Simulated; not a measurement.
# Ag, PBE: a self-consistent calculation at fixed positions

Program: an electronic-structure code (development build), plane waves with its own PAW datasets. The system is an isolated atom, molecule or cluster in a periodic box.

## Input

Lengths are in Å, energies in eV and positions fractional. Keys for the starting density, mixing and convergence are left out.

```yaml
crystal:
  lattice:
    - [7.777907, 0.0, 0.0]
    - [0.0, 7.63029, 0.0]
    - [0.0, 0.0, 6.918736]
  atoms:
    - { symbol: Ag, position: [0.765956, 0.613609, 0.65511] }
kpoints:
  mp_grid: { grid: [1, 1, 1], shift: [0.0, 0.0, 0.0] }
magnetization:
  spin_polarized: false
scf:
  occupations: { method: fermi_dirac }
  lower_state_search: "off"
hamiltonian:
  pseudopotentials: { kind: paw }
  xc: pbe
basis:
  ecutwfc: 420
```

## Result

- Free energy: -7588.0591 eV per cell, -7588.0591 eV per atom (its zero depends on the PAW datasets)
- Energy extrapolated to zero smearing: -7587.9898 eV per cell
- Valence electrons: 19
- k-points at the start of the run: 1
- Spin: not polarised

Electrons near each atom are the smooth valence density's integral over a sphere (radii in Å: Ag 1.40). The spheres may overlap, only waves up to 11 Å⁻¹ are summed, and the values aren't ionic charges.

| Atom | Electrons |
|---|---|
| Ag 1 | 17.78 |

Long-wave Fourier components of the smooth valence density, as its integral over the cell times exp(-iG·r), in electrons:

| h k l | d, Å | Re | Im |
|---|---|---|---|
| 1 0 0 | 7.778 | 1.77 | 17.6 |
| 0 1 0 | 7.630 | -13.3 | 11.6 |
| 0 0 1 | 6.919 | -9.76 | 14.4 |
| 1 1 0 | 5.447 | -12.0 | -11.4 |
| 1 -1 0 | 5.447 | 9.53 | -13.5 |
| 1 0 1 | 5.170 | -14.3 | -7.76 |
| 1 0 -1 | 5.170 | 12.5 | -10.5 |
| 0 1 1 | 5.125 | -1.91 | -16.2 |
| 0 1 -1 | 5.125 | 15.7 | 4.19 |
| 1 1 1 | 4.280 | 15.0 | -3.31 |
| 1 1 -1 | 4.280 | -2.45 | 15.1 |
| 1 -1 1 | 4.280 | 5.41 | 14.3 |
| 1 -1 -1 | 4.280 | -15.3 | -0.27 |
| 2 0 0 | 3.889 | -14.4 | 2.93 |

This state isn't known to be the ground state.
